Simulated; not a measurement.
# Hf2Si4, PBE with spin-orbit coupling: a self-consistent calculation at fixed positions

Program: an electronic-structure code (development build), plane waves with its own PAW datasets. The cell is a known structure type with other elements put in, at an estimated volume. It was generated, and needn't be a real material.

## Input

Lengths are in Å, energies in eV and positions fractional. Keys for the starting density, mixing and convergence are left out.

```yaml
crystal:
  lattice:
    - [3.75356, 0.0, 0.0]
    - [1.87678, -7.370902, 0.0]
    - [0.0, 0.0, -3.703109]
  atoms:
    - { symbol: Hf, position: [0.106, 0.788, 0.75] }
    - { symbol: Hf, position: [0.894, 0.212, 0.25] }
    - { symbol: Si, position: [0.75, 0.5, 0.75] }
    - { symbol: Si, position: [0.25, 0.5, 0.25] }
    - { symbol: Si, position: [0.355, 0.29, 0.75] }
    - { symbol: Si, position: [0.645, 0.71, 0.25] }
kpoints:
  mp_grid: { grid: [5, 3, 5], shift: [0.0, 0.0, 0.0] }
magnetization:
  noncollinear: true
  spin_orbit: true
scf:
  occupations: { method: fermi_dirac, width: 0.0746 }
hamiltonian:
  pseudopotentials: { kind: paw_fr }
  xc: pbe
basis:
  ecutwfc: 420
```

## Result

- Free energy: -34021.8644 eV per cell, -5670.3107 eV per atom (its zero depends on the PAW datasets)
- Energy extrapolated to zero smearing: -34021.8178 eV per cell
- Valence electrons: 68
- k-points at the start of the run: 24
- Spin: spinor wavefunctions, with every site's spin moment under 0.01 μB

Electrons near each atom are the smooth valence density's integral over a sphere (radii in Å: Hf 1.40, Si 1.40). The spheres may overlap, only waves up to 11 Å⁻¹ are summed, and the values aren't ionic charges.

| Atom | Electrons |
|---|---|
| Hf 1 | 24.08 |
| Hf 2 | 24.08 |
| Si 3 | 3.98 |
| Si 4 | 3.98 |
| Si 5 | 3.86 |
| Si 6 | 3.86 |

Long-wave Fourier components of the smooth valence density, as its integral over the cell times exp(-iG·r), in electrons:

| h k l | d, Å | Re | Im |
|---|---|---|---|
| 0 1 0 | 7.371 | 3.25 | 0.00 |
| 0 2 0 | 3.686 | -34.5 | 0.00 |
| 1 0 0 | 3.638 | 28.4 | 0.00 |
| 1 1 0 | 3.638 | 28.4 | 0.00 |
| 0 1 1 | 3.309 | -33.1 | 0.00 |
| 0 1 -1 | 3.309 | 33.1 | 0.00 |
| 1 2 0 | 2.983 | -12.6 | 0.00 |
| 1 -1 0 | 2.983 | -12.6 | 0.00 |
| 0 2 1 | 2.612 | -14.8 | 0.00 |
| 0 2 -1 | 2.612 | 14.8 | 0.00 |
| 1 0 1 | 2.595 | 19.0 | 0.00 |
| 1 0 -1 | 2.595 | -19.0 | 0.00 |
| 1 1 1 | 2.595 | -19.0 | 0.00 |
| 1 1 -1 | 2.595 | 19.0 | 0.00 |

This state isn't known to be the ground state.
